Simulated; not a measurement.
# Pd2O4Ag4, RPBE: a self-consistent calculation at fixed positions

Program: an electronic-structure code (development build), plane waves with its own PAW datasets. The cell is a slab in vacuum. It was generated, and needn't be a real material.

## Input

Lengths are in Å, energies in eV and positions fractional. Keys for the starting density, mixing and convergence are left out.

```yaml
crystal:
  lattice:
    - [3.04193, 0.0, 0.0]
    - [1.589135, -8.501273, 0.0]
    - [0.0, 0.0, 21.57565278]
  atoms:
    - { symbol: Pd, position: [0.825145, 0.338246, 0.466673] }
    - { symbol: Pd, position: [0.581242, 0.779208, 0.59479939] }
    - { symbol: O, position: [0.277071, 0.431504, 0.41688309] }
    - { symbol: O, position: [0.042128, 0.868025, 0.54189886] }
    - { symbol: O, position: [0.583926, 0.801543, 0.39396259] }
    - { symbol: O, position: [0.357139, 0.247436, 0.52031409] }
    - { symbol: Ag, position: [0.148103, 0.653908, 0.47962527] }
    - { symbol: Ag, position: [0.929562, 0.095621, 0.60603741] }
    - { symbol: Ag, position: [0.488219, 0.018942, 0.46182222] }
    - { symbol: Ag, position: [0.258156, 0.466833, 0.58354312] }
kpoints:
  mp_grid: { grid: [6, 2, 1], shift: [0.5, 0.0, 0.0] }
magnetization:
  spin_polarized: false
scf:
  occupations: { method: cold, width: 0.0839 }
  lower_state_search: "off"
hamiltonian:
  pseudopotentials: { kind: paw }
  xc: rpbe
efield:
  axis: 3
  dipole_correction: true
  amplitude: -0.203
basis:
  ecutwfc: 420
```

## Result

- Free energy: -46619.5733 eV per cell, -4661.9573 eV per atom (its zero depends on the PAW datasets)
- Energy extrapolated to zero smearing: -46619.5713 eV per cell
- Valence electrons: 136
- k-points at the start of the run: 6
- Spin: not polarised

Electrons near each atom are the smooth valence density's integral over a sphere (radii in Å: Pd 1.40, O 0.95, Ag 1.40). The spheres may overlap, only waves up to 11 Å⁻¹ are summed, and the values aren't ionic charges.

| Atom | Electrons |
|---|---|
| Pd 1 | 17.49 |
| Pd 2 | 17.21 |
| O 3 | 5.47 |
| O 4 | 5.54 |
| O 5 | 5.21 |
| O 6 | 5.57 |
| Ag 7 | 17.88 |
| Ag 8 | 17.82 |
| Ag 9 | 17.83 |
| Ag 10 | 17.92 |

Long-wave Fourier components of the smooth valence density, as its integral over the cell times exp(-iG·r), in electrons:

| h k l | d, Å | Re | Im |
|---|---|---|---|
| 0 0 1 | 21.576 | -122 | 16.1 |
| 0 0 2 | 10.788 | 84.5 | -23.3 |
| 0 1 0 | 8.501 | -0.42 | 2.73 |
| 0 1 1 | 7.909 | 0.80 | 1.73 |
| 0 1 -1 | 7.909 | 2.73 | -5.26 |
| 0 0 3 | 7.192 | -38.6 | 17.2 |
| 0 1 2 | 6.677 | -2.09 | -5.31 |
| 0 1 -2 | 6.677 | -7.50 | 3.96 |
| 0 1 3 | 5.491 | 1.90 | 5.96 |
| 0 1 -3 | 5.491 | 12.5 | 0.89 |
| 0 0 4 | 5.394 | -0.21 | 0.16 |
| 0 1 4 | 4.554 | 0.98 | -3.51 |
| 0 1 -4 | 4.554 | -14.8 | -6.87 |
| 0 0 5 | 4.315 | 21.6 | -22.1 |

This state isn't known to be the ground state.
